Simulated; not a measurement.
# La2Ni2Mg4, r2SCAN with spin-orbit coupling: a self-consistent calculation at fixed positions

Program: an electronic-structure code (development build), plane waves with its own PAW datasets. The cell is strained, with displaced atoms. It was generated, and needn't be a real material.

## Input

Lengths are in Å, energies in eV and positions fractional. Keys for the starting density, mixing and convergence are left out.

```yaml
crystal:
  lattice:
    - [4.139638, -0.162658, -0.131381]
    - [2.268071, -5.362445, -0.156579]
    - [0.259865, -0.147496, -8.531776]
  atoms:
    - { symbol: La, position: [0.480346, 0.091476, 0.747689] }
    - { symbol: La, position: [0.459957, 0.959828, 0.257267] }
    - { symbol: Ni, position: [0.655669, 0.526903, 0.743462] }
    - { symbol: Ni, position: [0.312087, 0.480227, 0.273131] }
    - { symbol: Mg, position: [0.135931, 0.684751, 0.970929] }
    - { symbol: Mg, position: [0.757343, 0.325025, 0.438405] }
    - { symbol: Mg, position: [0.844849, 0.348363, 0.061232] }
    - { symbol: Mg, position: [0.2108, 0.683611, 0.569946] }
kpoints:
  mp_grid: { grid: [5, 4, 2], shift: [0.5, 0.5, 0.5] }
magnetization:
  noncollinear: true
  spin_orbit: true
scf:
  occupations: { method: cold, width: 0.2532 }
hamiltonian:
  pseudopotentials: { kind: paw_fr }
  xc: r2scan
basis:
  ecutwfc: 500
```

## Result

- Free energy: -31893.8477 eV per cell, -3986.7310 eV per atom (its zero depends on the PAW datasets)
- Energy extrapolated to zero smearing: -31893.8493 eV per cell
- Valence electrons: 98
- k-points at the start of the run: 20
- Spin: spinor wavefunctions, with every site's spin moment under 0.01 μB

Electrons near each atom are the smooth valence density's integral over a sphere (radii in Å: La 1.40, Ni 1.38, Mg 1.40). The spheres may overlap, only waves up to 11 Å⁻¹ are summed, and the values aren't ionic charges.

| Atom | Electrons |
|---|---|
| La 1 | 8.17 |
| La 2 | 8.20 |
| Ni 3 | 17.54 |
| Ni 4 | 17.60 |
| Mg 5 | 8.94 |
| Mg 6 | 9.19 |
| Mg 7 | 9.00 |
| Mg 8 | 9.13 |

Long-wave Fourier components of the smooth valence density, as its integral over the cell times exp(-iG·r), in electrons:

| h k l | d, Å | Re | Im |
|---|---|---|---|
| 0 0 1 | 8.516 | -3.06 | -1.21 |
| 0 1 0 | 5.267 | -34.7 | -0.45 |
| 0 1 1 | 4.543 | -7.89 | 1.63 |
| 0 1 -1 | 4.419 | 10.7 | 1.07 |
| 0 0 2 | 4.258 | -18.6 | 0.23 |
| 1 1 0 | 3.943 | 19.5 | 1.25 |
| 1 0 0 | 3.747 | -13.1 | -2.68 |
| 1 1 1 | 3.676 | 8.95 | -0.29 |
| 1 1 -1 | 3.487 | -21.8 | -3.78 |
| 1 0 1 | 3.486 | -8.38 | -1.46 |
| 1 0 -1 | 3.376 | 24.6 | 4.10 |
| 0 1 2 | 3.363 | 12.9 | 1.61 |
| 0 1 -2 | 3.263 | 5.58 | 2.96 |
| 1 1 2 | 2.998 | 4.78 | 1.13 |

This state isn't known to be the ground state.
